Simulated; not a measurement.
# LuFe2O4, PBEsol: a self-consistent calculation at fixed positions

Program: an electronic-structure code (development build), plane waves with its own PAW datasets. The cell matches entry 9007824 of the Crystallography Open Database, at 1.010 times its volume per atom.

## Input

Lengths are in Å, energies in eV and positions fractional. Keys for the starting density, mixing and convergence are left out.

```yaml
crystal:
  lattice:
    - [3.451456, 0.0, 0.0]
    - [-1.725728, 2.989051, 0.0]
    - [0.0, -1.992698, 8.453258]
  atoms:
    - { symbol: Lu, position: [0.0, 0.0, 0.0] }
    - { symbol: Fe, position: [0.21518, 0.43036, 0.64554] }
    - { symbol: Fe, position: [0.78482, 0.56964, 0.35446] }
    - { symbol: O, position: [0.1281, 0.2562, 0.3843] }
    - { symbol: O, position: [0.8719, 0.7438, 0.6157] }
    - { symbol: O, position: [0.2926, 0.5852, 0.8778] }
    - { symbol: O, position: [0.7074, 0.4148, 0.1222] }
kpoints:
  mp_grid: { grid: [6, 6, 2], shift: [0.0, 0.5, 0.5] }
magnetization:
  spin_polarized: false
scf:
  occupations: { method: fermi_dirac, width: 0.011 }
  lower_state_search: "off"
hamiltonian:
  pseudopotentials: { kind: paw }
  xc: pbesol
basis:
  ecutwfc: 420
```

## Result

- Free energy: -25753.6255 eV per cell, -3679.0894 eV per atom (its zero depends on the PAW datasets)
- Energy extrapolated to zero smearing: -25753.6231 eV per cell
- Valence electrons: 81
- k-points at the start of the run: 21
- Spin: not polarised

Electrons near each atom are the smooth valence density's integral over a sphere (radii in Å: Lu 1.40, Fe 1.40, O 0.95). The spheres may overlap, only waves up to 11 Å⁻¹ are summed, and the values aren't ionic charges.

| Atom | Electrons |
|---|---|
| Lu 1 | 23.11 |
| Fe 2 | 15.85 |
| Fe 3 | 15.85 |
| O 4 | 5.57 |
| O 5 | 5.57 |
| O 6 | 5.71 |
| O 7 | 5.71 |

Long-wave Fourier components of the smooth valence density, as its integral over the cell times exp(-iG·r), in electrons:

| h k l | d, Å | Re | Im |
|---|---|---|---|
| 0 0 1 | 8.453 | 4.70 | 0.00 |
| 0 0 2 | 4.227 | 15.0 | 0.00 |
| 0 1 -1 | 2.969 | 25.7 | 0.00 |
| 1 0 0 | 2.969 | 25.7 | 0.00 |
| 1 -1 0 | 2.969 | 25.7 | 0.00 |
| 0 1 0 | 2.909 | -11.3 | 0.00 |
| 1 0 -1 | 2.909 | -11.3 | 0.00 |
| 1 -1 1 | 2.909 | -11.3 | 0.00 |
| 0 0 3 | 2.818 | 35.8 | 0.00 |
| 0 1 -2 | 2.704 | 25.7 | 0.00 |
| 1 0 1 | 2.704 | 25.7 | 0.00 |
| 1 -1 -1 | 2.704 | 25.7 | 0.00 |
| 0 1 1 | 2.575 | 21.2 | 0.00 |
| 1 0 -2 | 2.575 | 21.2 | 0.00 |

This state isn't known to be the ground state.
